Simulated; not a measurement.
# YbC, r2SCAN +U: a self-consistent calculation at fixed positions

Program: an electronic-structure code (development build), plane waves with its own PAW datasets. The cell is a known structure type with other elements put in, then strained and with its atoms displaced. It was generated, and needn't be a real material.

## Input

Lengths are in Å, energies in eV and positions fractional. Keys for the starting density, mixing and convergence are left out.

```yaml
crystal:
  lattice:
    - [-0.121389, 2.460655, 2.406202]
    - [2.506731, -0.094371, 2.379184]
    - [2.470537, 2.397443, -0.058177]
  atoms:
    - { symbol: Yb, position: [0.04754, 0.92637, 0.998718] }
    - { symbol: C, position: [0.505343, 0.480612, 0.541551] }
kpoints:
  mp_grid: { grid: [6, 6, 6], shift: [0.5, 0.0, 0.0] }
magnetization:
  spin_polarized: true
scf:
  occupations: { method: fermi_dirac }
hamiltonian:
  pseudopotentials: { kind: paw }
  xc: r2scan
  hubbard: { projectors: atomic, sites: [{ species: Yb, l: f, u_eff: 4.33 }] }
basis:
  ecutwfc: 500
```

## Result

- Free energy: -14056.5967 eV per cell, -7028.2984 eV per atom (its zero depends on the PAW datasets)
- Energy extrapolated to zero smearing: -14056.5734 eV per cell
- Valence electrons: 28
- k-points at the start of the run: 108
- Spin: collinear
- Total spin moment of the cell: about 0.9 μB

Electrons near each atom are the smooth valence density's integral over a sphere (radii in Å: Yb 1.40, C 1.06). The spheres may overlap, only waves up to 11 Å⁻¹ are summed, and the values aren't ionic charges. The spin moments are the program's own, from other spheres that don't overlap.

| Atom | Electrons | Spin moment, μB |
|---|---|---|
| Yb 1 | 22.09 | 0.99 |
| C 2 | 3.65 | -0.03 |

Eigenvalues of the Hubbard occupation matrices (spin up; spin down):

- Yb 1 4f: 1.00 1.00 1.00 1.00 1.00 1.00 1.00; 0.03 1.00 1.00 1.00 1.00 1.00 1.00

Long-wave Fourier components of the smooth valence density, as its integral over the cell times exp(-iG·r), in electrons:

| h k l | d, Å | Re | Im |
|---|---|---|---|
| 1 0 0 | 2.942 | 13.0 | -4.67 |
| 0 1 0 | 2.901 | 12.0 | 6.84 |
| 0 0 1 | 2.849 | 13.6 | 0.72 |
| 1 1 1 | 2.761 | 13.0 | 3.03 |
| 0 1 1 | 2.544 | 14.9 | 6.27 |
| 1 0 1 | 2.472 | 15.4 | -4.61 |
| 1 1 0 | 2.421 | 15.6 | 2.44 |
| 1 -1 0 | 1.832 | 8.49 | -7.41 |
| 1 0 -1 | 1.785 | 10.5 | -2.90 |
| 0 1 -1 | 1.742 | 9.55 | 4.61 |
| 1 2 1 | 1.724 | 8.58 | 5.73 |
| 1 1 2 | 1.720 | 10.2 | 1.43 |
| 2 1 1 | 1.717 | 10.3 | -1.37 |
| 1 -1 -1 | 1.564 | 5.63 | -5.96 |

This state isn't known to be the ground state.
